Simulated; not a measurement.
# Hg2Yb2, PBE: a self-consistent calculation at fixed positions

Program: an electronic-structure code (development build), plane waves with its own PAW datasets. The cell matches entry 1537666 of the Crystallography Open Database, at 1.016 times its volume per atom.

## Input

Lengths are in Å, energies in eV and positions fractional. Keys for the starting density, mixing and convergence are left out.

```yaml
crystal:
  lattice:
    - [3.75538038, 0.0, 0.0]
    - [0.0, 7.51076076, 0.0]
    - [0.0, 0.0, 3.75538038]
  atoms:
    - { symbol: Hg, position: [0.0, 0.0, 0.0] }
    - { symbol: Hg, position: [0.0, 0.5, 0.0] }
    - { symbol: Yb, position: [0.5, 0.25, 0.5] }
    - { symbol: Yb, position: [0.5, 0.75, 0.5] }
kpoints:
  mp_grid: { grid: [5, 3, 5], shift: [0.5, 0.5, 0.5] }
magnetization:
  spin_polarized: false
scf:
  occupations: { method: fermi_dirac }
hamiltonian:
  pseudopotentials: { kind: paw }
  xc: pbe
basis:
  ecutwfc: 420
```

## Result

- Free energy: -55219.2085 eV per cell, -13804.8021 eV per atom (its zero depends on the PAW datasets)
- Energy extrapolated to zero smearing: -55219.1022 eV per cell
- Valence electrons: 88
- k-points at the start of the run: 12
- Spin: not polarised

Electrons near each atom are the smooth valence density's integral over a sphere (radii in Å: Hg 1.40, Yb 1.40). The spheres may overlap, only waves up to 11 Å⁻¹ are summed, and the values aren't ionic charges.

| Atom | Electrons |
|---|---|
| Hg 1 | 18.64 |
| Hg 2 | 18.64 |
| Yb 3 | 21.99 |
| Yb 4 | 21.99 |

Long-wave Fourier components of the smooth valence density, as its integral over the cell times exp(-iG·r), in electrons:

| h k l | d, Å | Re | Im |
|---|---|---|---|
| 0 0 1 | 3.755 | -7.47 | 0.00 |
| 0 2 0 | 3.755 | -7.49 | 0.00 |
| 1 0 0 | 3.755 | -7.47 | 0.00 |
| 0 2 1 | 2.655 | 52.7 | 0.00 |
| 0 2 -1 | 2.655 | 52.7 | 0.00 |
| 1 0 1 | 2.655 | 52.7 | 0.00 |
| 1 0 -1 | 2.655 | 52.7 | 0.00 |
| 1 2 0 | 2.655 | 52.7 | 0.00 |
| 1 -2 0 | 2.655 | 52.7 | 0.00 |
| 1 2 1 | 2.168 | -8.66 | 0.00 |
| 1 2 -1 | 2.168 | -8.66 | 0.00 |
| 1 -2 1 | 2.168 | -8.66 | 0.00 |
| 1 -2 -1 | 2.168 | -8.66 | 0.00 |
| 0 0 2 | 1.878 | 36.1 | 0.00 |

This state isn't known to be the ground state.
